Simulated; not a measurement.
# N2Br2H8, a composed functional: a self-consistent calculation at fixed positions

Program: an electronic-structure code (development build), plane waves with its own PAW datasets. The cell is strained, with displaced atoms. It was generated, and needn't be a real material.

## Input

Lengths are in Å, energies in eV and positions fractional. Keys for the starting density, mixing and convergence are left out.

```yaml
crystal:
  lattice:
    - [5.901443, 6.2e-05, 0.000123]
    - [6.2e-05, 5.901813, -0.000631]
    - [8.8e-05, -0.000448, 4.19032]
  atoms:
    - { symbol: "N", position: [0.993962, 0.983928, 0.999556] }
    - { symbol: "N", position: [0.500919, 0.499627, 0.965323] }
    - { symbol: Br, position: [0.017129, 0.504814, 0.478035] }
    - { symbol: Br, position: [0.503113, 0.008159, 0.535495] }
    - { symbol: H, position: [0.000523, 0.152252, 0.177295] }
    - { symbol: H, position: [0.340904, 0.513317, 0.118972] }
    - { symbol: H, position: [0.019924, 0.84401, 0.174555] }
    - { symbol: H, position: [0.656976, 0.503888, 0.149663] }
    - { symbol: H, position: [0.493221, 0.360953, 0.853107] }
    - { symbol: H, position: [0.847934, 0.992373, 0.877018] }
    - { symbol: H, position: [0.48917, 0.629301, 0.890473] }
    - { symbol: H, position: [0.154708, 0.992259, 0.842884] }
kpoints:
  mp_grid: { grid: [3, 3, 4], shift: [0.5, 0.5, 0.5] }
magnetization:
  spin_polarized: false
scf:
  occupations: { method: fermi_dirac }
  lower_state_search: "off"
hamiltonian:
  pseudopotentials: { kind: paw }
  xc:
    exchange: { pbe: { weight: 1.0, kappa: 1.259, mu: 0.1767 } }
    correlation: lda
basis:
  ecutwfc: 420
```

## Result

- Free energy: -6516.8706 eV per cell, -543.0726 eV per atom (its zero depends on the PAW datasets)
- Energy extrapolated to zero smearing: -6516.8706 eV per cell
- Valence electrons: 32
- k-points at the start of the run: 18
- Spin: not polarised

Electrons near each atom are the smooth valence density's integral over a sphere (radii in Å: N 1.02, Br 1.40, H 0.66). The spheres may overlap, only waves up to 11 Å⁻¹ are summed, and the values aren't ionic charges.

| Atom | Electrons |
|---|---|
| N 1 | 5.34 |
| N 2 | 5.70 |
| Br 3 | 6.09 |
| Br 4 | 6.12 |
| H 5 | 0.64 |
| H 6 | 0.75 |
| H 7 | 0.79 |
| H 8 | 0.67 |
| H 9 | 1.09 |
| H 10 | 0.97 |
| H 11 | 1.40 |
| H 12 | 0.73 |

Long-wave Fourier components of the smooth valence density, as its integral over the cell times exp(-iG·r), in electrons:

| h k l | d, Å | Re | Im |
|---|---|---|---|
| 0 1 0 | 5.902 | -0.13 | 0.46 |
| 1 0 0 | 5.901 | -0.04 | -0.51 |
| 0 0 1 | 4.190 | 2.41 | 1.08 |
| 1 1 0 | 4.173 | 2.35 | 1.53 |
| 1 -1 0 | 4.173 | 2.16 | -0.10 |
| 0 1 -1 | 3.417 | -0.33 | -0.53 |
| 1 0 1 | 3.417 | -0.20 | -2.63 |
| 1 0 -1 | 3.417 | -0.23 | 3.42 |
| 0 1 1 | 3.416 | -0.07 | 1.71 |
| 1 -1 1 | 2.957 | 13.9 | 0.41 |
| 1 1 -1 | 2.957 | 14.0 | -0.50 |
| 1 1 1 | 2.957 | 13.7 | 0.44 |
| 1 -1 -1 | 2.957 | 13.7 | -0.74 |
| 0 2 0 | 2.951 | 14.0 | 0.19 |

This state isn't known to be the ground state.
